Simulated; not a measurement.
# AuLi2Sb, HSE06 with spin-orbit coupling: a self-consistent calculation at fixed positions

Program: an electronic-structure code (development build), plane waves with its own PAW datasets. The cell is strained, with displaced atoms. It was generated, and needn't be a real material.

## Input

Lengths are in Å, energies in eV and positions fractional. Keys for the starting density, mixing and convergence are left out.

```yaml
crystal:
  lattice:
    - [0.034047, 3.4013, 3.247221]
    - [3.455967, 0.058244, 3.223025]
    - [3.369806, 3.290943, 0.144405]
  atoms:
    - { symbol: Au, position: [0.702364, 0.830804, 0.651148] }
    - { symbol: Li, position: [0.511738, 0.483416, 0.518835] }
    - { symbol: Sb, position: [0.02587, 0.940035, 0.059158] }
    - { symbol: Li, position: [0.30121, 0.205067, 0.248037] }
kpoints:
  mp_grid: { grid: [3, 3, 3], shift: [0, 0, 0] }
magnetization:
  noncollinear: true
  spin_orbit: true
scf:
  occupations: { method: fermi_dirac, width: 0.038 }
hamiltonian:
  pseudopotentials: { kind: paw_fr }
  xc: hse06
basis:
  ecutwfc: 420
```

## Result

The hybrid ran on the mesh above. Its free energy and density were then corrected to a 5×5×5 mesh, by adding the change that a PBE run showed between the two meshes.

- Free energy: -20062.6986 eV per cell, -5015.6747 eV per atom (its zero depends on the PAW datasets)
- Valence electrons: 40
- k-points at the start of the run: 14
- Spin: spinor wavefunctions, with every site's spin moment under 0.01 μB

Electrons near each atom are the smooth valence density's integral over a sphere (radii in Å: Au 1.40, Li 1.40, Sb 1.40). The spheres may overlap, only waves up to 11 Å⁻¹ are summed, and the values aren't ionic charges.

| Atom | Electrons |
|---|---|
| Au 1 | 18.20 |
| Li 2 | 2.71 |
| Sb 3 | 13.53 |
| Li 4 | 2.76 |

Long-wave Fourier components of the smooth valence density, as the integral over the cell of the density times exp(-iG·r), in electrons:

| h k l | d, Å | Re | Im |
|---|---|---|---|
| 1 1 1 | 3.891 | 14.2 | -12.3 |
| 1 0 0 | 3.834 | 3.65 | 9.84 |
| 0 1 0 | 3.792 | 15.1 | 13.8 |
| 0 0 1 | 3.663 | -0.32 | 5.51 |
| 0 1 1 | 3.394 | -2.96 | -2.01 |
| 1 0 1 | 3.313 | 0.69 | -14.8 |
| 1 1 0 | 3.158 | -2.92 | 4.67 |
| 1 -1 0 | 2.391 | 15.3 | 1.77 |
| 1 2 1 | 2.356 | 18.9 | 1.10 |
| 1 1 2 | 2.351 | 13.7 | 3.88 |
| 2 1 1 | 2.348 | 16.4 | 2.86 |
| 1 0 -1 | 2.270 | 17.8 | -1.83 |
| 0 1 -1 | 2.228 | 11.3 | -2.31 |
| 1 2 2 | 2.051 | 1.11 | 4.07 |

This state isn't known to be the ground state.
